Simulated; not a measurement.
# Cu4Ga4Se8, PBE: a self-consistent calculation at fixed positions

Program: an electronic-structure code (development build), plane waves with its own PAW datasets. The cell is strained, with displaced atoms. It was generated, and needn't be a real material.

## Input

Lengths are in Å, energies in eV and positions fractional. Keys for the starting density, mixing and convergence are left out.

```yaml
crystal:
  lattice:
    - [-2.768451, 2.85823, 5.508342]
    - [5.398844, -0.06698, -0.036223]
    - [2.63449, 8.361408, -5.467919]
  atoms:
    - { symbol: Cu, position: [0.001364, 0.997341, 0.996758] }
    - { symbol: Cu, position: [0.495469, 0.987791, 0.499154] }
    - { symbol: Cu, position: [0.127212, 0.255741, 0.623069] }
    - { symbol: Cu, position: [0.623282, 0.248148, 0.124455] }
    - { symbol: Ga, position: [0.249817, 0.493317, 0.2527] }
    - { symbol: Ga, position: [0.7458, 0.487133, 0.746801] }
    - { symbol: Ga, position: [0.370468, 0.748386, 0.876108] }
    - { symbol: Ga, position: [0.872194, 0.751195, 0.375664] }
    - { symbol: Se, position: [0.303534, 0.377798, 0.061244] }
    - { symbol: Se, position: [0.813761, 0.378351, 0.562489] }
    - { symbol: Se, position: [0.193563, 0.135618, 0.434907] }
    - { symbol: Se, position: [0.686379, 0.119065, 0.93749] }
    - { symbol: Se, position: [0.063741, 0.860328, 0.817918] }
    - { symbol: Se, position: [0.560396, 0.881378, 0.313568] }
    - { symbol: Se, position: [0.440319, 0.628592, 0.686274] }
    - { symbol: Se, position: [0.942514, 0.622127, 0.188584] }
kpoints:
  mp_grid: { grid: [3, 4, 2], shift: [0.5, 0.0, 0.5] }
magnetization:
  spin_polarized: false
scf:
  occupations: { method: fermi_dirac }
  lower_state_search: "off"
hamiltonian:
  pseudopotentials: { kind: paw }
  xc: pbe
basis:
  ecutwfc: 420
```

## Result

- Free energy: -85392.1159 eV per cell, -5337.0072 eV per atom (its zero depends on the PAW datasets)
- Energy extrapolated to zero smearing: -85392.1158 eV per cell
- Valence electrons: 256
- k-points at the start of the run: 12
- Spin: not polarised

Electrons near each atom are the smooth valence density's integral over a sphere (radii in Å: Cu 1.40, Ga 1.40, Se 1.40). The spheres may overlap, only waves up to 11 Å⁻¹ are summed, and the values aren't ionic charges.

| Atom | Electrons |
|---|---|
| Cu 1 | 18.74 |
| Cu 2 | 18.77 |
| Cu 3 | 18.67 |
| Cu 4 | 18.68 |
| Ga 5 | 12.34 |
| Ga 6 | 12.28 |
| Ga 7 | 12.33 |
| Ga 8 | 12.22 |
| Se 9 | 15.25 |
| Se 10 | 15.24 |
| Se 11 | 15.25 |
| Se 12 | 15.23 |
| Se 13 | 15.25 |
| Se 14 | 15.24 |
| Se 15 | 15.23 |
| Se 16 | 15.21 |

Long-wave Fourier components of the smooth valence density, as its integral over the cell times exp(-iG·r), in electrons:

| h k l | d, Å | Re | Im |
|---|---|---|---|
| 0 0 1 | 9.957 | -0.22 | -0.23 |
| 1 0 0 | 6.142 | -0.28 | -2.10 |
| 1 0 -1 | 5.480 | 2.58 | -0.15 |
| 1 0 1 | 5.007 | 12.8 | 11.3 |
| 0 0 2 | 4.979 | 13.5 | -10.0 |
| 1 -1 -1 | 4.867 | 10.5 | -12.1 |
| 0 1 0 | 4.817 | 10.4 | -11.2 |
| 1 -1 0 | 4.807 | -3.02 | 1.76 |
| 0 1 1 | 4.697 | 0.10 | -0.75 |
| 1 0 -2 | 4.073 | -0.40 | -1.63 |
| 0 1 -1 | 4.048 | 2.87 | 1.40 |
| 1 -1 -2 | 4.038 | 1.20 | 0.97 |
| 1 -1 1 | 3.937 | -0.16 | -2.18 |
| 0 1 2 | 3.843 | -0.16 | 4.37 |

This state isn't known to be the ground state.
